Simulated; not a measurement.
# SrAu5, a composed functional: a self-consistent calculation at fixed positions

Program: an electronic-structure code (development build), plane waves with its own PAW datasets. The cell is a known structure type with other elements put in, at an estimated volume, with no exact symmetry. It was generated, and needn't be a real material.

## Input

Lengths are in Å, energies in eV and positions fractional. Keys for the starting density, mixing and convergence are left out.

```yaml
crystal:
  lattice:
    - [2.78586831, 4.99672839, -0.13836942]
    - [-2.96894899, 5.10243097, -0.17217596]
    - [0.02773248, -0.1470793, 4.66360236]
  atoms:
    - { symbol: Sr, position: [0.984086, 0.009767, 0.979508] }
    - { symbol: Au, position: [0.40169, 0.309757, 0.030435] }
    - { symbol: Au, position: [0.600176, 0.716274, 0.938933] }
    - { symbol: Au, position: [0.535038, 0.49981, 0.494408] }
    - { symbol: Au, position: [0.472626, 0.022797, 0.564658] }
    - { symbol: Au, position: [0.015201, 0.482515, 0.517548] }
kpoints:
  mp_grid: { grid: [4, 4, 4], shift: [0.0, 0.5, 0.0] }
magnetization:
  spin_polarized: false
scf:
  occupations: { method: fermi_dirac }
  lower_state_search: "off"
hamiltonian:
  pseudopotentials: { kind: paw }
  xc: { exchange: { rpw86: 0.51, pbe: 0.49 }, correlation: pbe }
basis:
  ecutwfc: 420
```

## Result

- Free energy: -69514.1870 eV per cell, -11585.6978 eV per atom (its zero depends on the PAW datasets)
- Energy extrapolated to zero smearing: -69514.1622 eV per cell
- Valence electrons: 105
- k-points at the start of the run: 32
- Spin: not polarised

Electrons near each atom are the smooth valence density's integral over a sphere (radii in Å: Sr 1.40, Au 1.40). The spheres may overlap, only waves up to 11 Å⁻¹ are summed, and the values aren't ionic charges.

| Atom | Electrons |
|---|---|
| Sr 1 | 8.01 |
| Au 2 | 17.91 |
| Au 3 | 18.04 |
| Au 4 | 17.95 |
| Au 5 | 18.04 |
| Au 6 | 17.81 |

Long-wave Fourier components of the smooth valence density, as the integral over the cell of the density times exp(-iG·r), in electrons:

| h k l | d, Å | Re | Im |
|---|---|---|---|
| 0 1 0 | 5.075 | -18.0 | -3.74 |
| 1 1 0 | 5.040 | -19.3 | -2.95 |
| 1 0 0 | 4.920 | -33.7 | 0.11 |
| 0 0 1 | 4.657 | -8.63 | 10.9 |
| 1 1 -1 | 3.531 | 2.73 | 12.9 |
| 0 1 -1 | 3.502 | 18.5 | -2.02 |
| 1 0 -1 | 3.419 | -0.17 | 5.08 |
| 0 1 1 | 3.365 | 5.87 | 7.32 |
| 1 0 1 | 3.346 | -6.56 | -3.70 |
| 1 1 1 | 3.319 | 16.0 | -2.72 |
| 1 2 0 | 2.948 | 15.9 | 1.22 |
| 1 -1 0 | 2.876 | 11.2 | -1.62 |
| 2 1 0 | 2.857 | 11.9 | 6.76 |
| 1 2 -1 | 2.560 | 31.5 | -7.47 |

This state isn't known to be the ground state.
